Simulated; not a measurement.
# Cr2, a composed functional: a self-consistent calculation at fixed positions

Program: an electronic-structure code (development build), plane waves with its own PAW datasets. The system is an isolated atom, molecule or cluster in a periodic box.

## Input

Lengths are in Å, energies in eV and positions fractional. Keys for the starting density, mixing and convergence are left out.

```yaml
crystal:
  lattice:
    - [8.717921, 0.0, 0.0]
    - [0.0, 14.286157, 0.0]
    - [0.0, 0.0, 11.021146]
  atoms:
    - { symbol: Cr, position: [0.998645, 0.049885, 0.494874] }
    - { symbol: Cr, position: [0.033466, 0.802654, 0.414325] }
kpoints:
  mp_grid: { grid: [1, 1, 1], shift: [0.0, 0.0, 0.0] }
magnetization:
  spin_polarized: false
scf:
  occupations: { method: fermi_dirac }
  lower_state_search: "off"
hamiltonian:
  pseudopotentials: { kind: paw }
  xc: { exchange: { rpbe: 0.26, b88: 0.74 }, correlation: pbe }
basis:
  ecutwfc: 420
```

## Result

- Free energy: -6751.8273 eV per cell, -3375.9136 eV per atom (its zero depends on the PAW datasets)
- Energy extrapolated to zero smearing: -6751.1723 eV per cell
- Valence electrons: 28
- k-points at the start of the run: 1
- Spin: not polarised

Electrons near each atom are the smooth valence density's integral over a sphere (radii in Å: Cr 1.40). The spheres may overlap, only waves up to 11 Å⁻¹ are summed, and the values aren't ionic charges.

| Atom | Electrons |
|---|---|
| Cr 1 | 12.59 |
| Cr 2 | 12.59 |

Long-wave Fourier components of the smooth valence density, as its integral over the cell times exp(-iG·r), in electrons:

| h k l | d, Å | Re | Im |
|---|---|---|---|
| 0 1 0 | 14.286 | 17.5 | 8.76 |
| 0 0 1 | 11.021 | -25.0 | -7.33 |
| 0 1 1 | 8.726 | -10.0 | -9.33 |
| 0 1 -1 | 8.726 | -22.4 | -4.03 |
| 1 0 0 | 8.718 | 25.9 | -2.63 |
| 1 1 0 | 7.442 | 18.9 | 7.17 |
| 1 -1 0 | 7.442 | 13.8 | -8.75 |
| 0 2 0 | 7.143 | 0.43 | 0.57 |
| 1 0 1 | 6.837 | -24.6 | -4.59 |
| 1 0 -1 | 6.837 | -21.9 | 8.91 |
| 1 1 1 | 6.167 | -12.1 | -9.13 |
| 1 1 -1 | 6.167 | -22.6 | -1.75 |
| 1 -1 1 | 6.167 | -19.3 | 5.52 |
| 1 -1 -1 | 6.167 | -6.96 | 7.92 |

This state isn't known to be the ground state.
